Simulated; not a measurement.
# Ge6ZrCo6, PBE: a self-consistent calculation at fixed positions

Program: an electronic-structure code (development build), plane waves with its own PAW datasets. The cell is a slab in vacuum. It was generated, and needn't be a real material.

## Input

Lengths are in Å, energies in eV and positions fractional. Keys for the starting density, mixing and convergence are left out.

```yaml
crystal:
  lattice:
    - [5.225949, 0.0, 0.0]
    - [2.61937, 4.482685, 0.0]
    - [0.0, 0.0, 23.5497804]
  atoms:
    - { symbol: Ge, position: [0.294178, 0.379948, 0.62576816] }
    - { symbol: Ge, position: [0.653186, 0.690023, 0.63906245] }
    - { symbol: Ge, position: [0.987364, 0.986022, 0.41728442] }
    - { symbol: Ge, position: [0.070004, 0.984428, 0.51283876] }
    - { symbol: Zr, position: [0.992469, 0.961036, 0.63708726] }
    - { symbol: Co, position: [0.544421, 0.427992, 0.37442782] }
    - { symbol: Co, position: [0.555643, 0.951703, 0.36093755] }
    - { symbol: Co, position: [0.064053, 0.443649, 0.38107173] }
    - { symbol: Co, position: [0.049007, 0.420404, 0.55031399] }
    - { symbol: Co, position: [0.458283, 0.024083, 0.55017307] }
    - { symbol: Co, position: [0.526064, 0.45697, 0.54581534] }
    - { symbol: Ge, position: [0.30684, 0.282339, 0.47555951] }
    - { symbol: Ge, position: [0.654713, 0.654668, 0.46781666] }
kpoints:
  mp_grid: { grid: [4, 4, 1], shift: [0.0, 0.0, 0.0] }
magnetization:
  spin_polarized: false
scf:
  occupations: { method: cold, width: 0.0333 }
  lower_state_search: "off"
hamiltonian:
  pseudopotentials: { kind: paw }
  xc: pbe
efield:
  axis: 3
  dipole_correction: true
basis:
  ecutwfc: 420
```

## Result

- Free energy: -60702.6998 eV per cell, -4669.4384 eV per atom (its zero depends on the PAW datasets)
- Energy extrapolated to zero smearing: -60702.7007 eV per cell
- Valence electrons: 198
- k-points at the start of the run: 10
- Spin: not polarised

Electrons near each atom are the smooth valence density's integral over a sphere (radii in Å: Ge 1.40, Zr 1.40, Co 1.39). The spheres may overlap, only waves up to 11 Å⁻¹ are summed, and the values aren't ionic charges.

| Atom | Electrons |
|---|---|
| Ge 1 | 13.33 |
| Ge 2 | 12.84 |
| Ge 3 | 12.93 |
| Ge 4 | 13.29 |
| Zr 5 | 9.91 |
| Co 6 | 16.36 |
| Co 7 | 16.20 |
| Co 8 | 16.42 |
| Co 9 | 17.57 |
| Co 10 | 17.48 |
| Co 11 | 16.89 |
| Ge 12 | 13.55 |
| Ge 13 | 12.93 |

Long-wave Fourier components of the smooth valence density, as its integral over the cell times exp(-iG·r), in electrons:

| h k l | d, Å | Re | Im |
|---|---|---|---|
| 0 0 1 | 23.550 | -163 | -2.37 |
| 0 0 2 | 11.775 | 80.5 | 1.64 |
| 0 0 3 | 7.850 | 0.61 | 4.69 |
| 0 0 4 | 5.887 | -38.7 | -16.7 |
| 0 0 5 | 4.710 | 26.2 | 30.5 |
| 1 1 0 | 4.518 | -24.9 | -2.38 |
| 1 0 0 | 4.512 | -19.2 | -9.20 |
| 0 1 0 | 4.483 | -16.2 | -15.1 |
| 1 1 1 | 4.437 | 21.3 | 4.72 |
| 1 1 -1 | 4.437 | 17.3 | 3.15 |
| 1 0 1 | 4.431 | 20.1 | 13.7 |
| 1 0 -1 | 4.431 | 7.81 | 7.61 |
| 0 1 1 | 4.404 | 8.85 | 13.3 |
| 0 1 -1 | 4.404 | 17.4 | 17.1 |

This state isn't known to be the ground state.
